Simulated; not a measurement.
# Ta, a composed functional: a self-consistent calculation at fixed positions

Program: an electronic-structure code (development build), plane waves with its own PAW datasets. The cell is a known structure type with other elements put in, at an estimated volume. It was generated, and needn't be a real material.

## Input

Lengths are in Å, energies in eV and positions fractional. Keys for the starting density, mixing and convergence are left out.

```yaml
crystal:
  lattice:
    - [0.0, 2.125702, 2.125702]
    - [2.125702, 0.0, 2.125702]
    - [2.125702, 2.125702, 0.0]
  atoms:
    - { symbol: Ta, position: [0.0, 0.0, 0.0] }
kpoints:
  mp_grid: { grid: [7, 7, 7], shift: [0.0, 0.0, 0.0] }
magnetization:
  spin_polarized: false
scf:
  occupations: { method: fermi_dirac }
  lower_state_search: "off"
hamiltonian:
  pseudopotentials: { kind: paw }
  xc:
    exchange: { pbe: { weight: 1.0, kappa: 1.131, mu: 0.2744 } }
    correlation: lyp
basis:
  ecutwfc: 420
```

## Result

- Free energy: -10006.7191 eV per cell, -10006.7191 eV per atom (its zero depends on the PAW datasets)
- Energy extrapolated to zero smearing: -10006.6970 eV per cell
- Valence electrons: 13
- k-points at the start of the run: 20
- Spin: not polarised

Electrons near each atom are the smooth valence density's integral over a sphere (radii in Å: Ta 1.40). The spheres may overlap, only waves up to 11 Å⁻¹ are summed, and the values aren't ionic charges.

| Atom | Electrons |
|---|---|
| Ta 1 | 11.25 |

Long-wave Fourier components of the smooth valence density, as its integral over the cell times exp(-iG·r), in electrons:

| h k l | d, Å | Re | Im |
|---|---|---|---|
| 0 0 1 | 2.454 | 4.97 | 0.00 |
| 0 1 0 | 2.454 | 4.97 | 0.00 |
| 1 0 0 | 2.454 | 4.97 | 0.00 |
| 1 1 1 | 2.454 | 4.97 | 0.00 |
| 0 1 1 | 2.126 | 3.85 | 0.00 |
| 1 0 1 | 2.126 | 3.85 | 0.00 |
| 1 1 0 | 2.126 | 3.85 | 0.00 |
| 0 1 -1 | 1.503 | 1.65 | 0.00 |
| 1 0 -1 | 1.503 | 1.65 | 0.00 |
| 1 1 2 | 1.503 | 1.65 | 0.00 |
| 1 2 1 | 1.503 | 1.65 | 0.00 |
| 1 -1 0 | 1.503 | 1.65 | 0.00 |
| 2 1 1 | 1.503 | 1.65 | 0.00 |
| 0 1 2 | 1.282 | 0.69 | 0.00 |

This state isn't known to be the ground state.
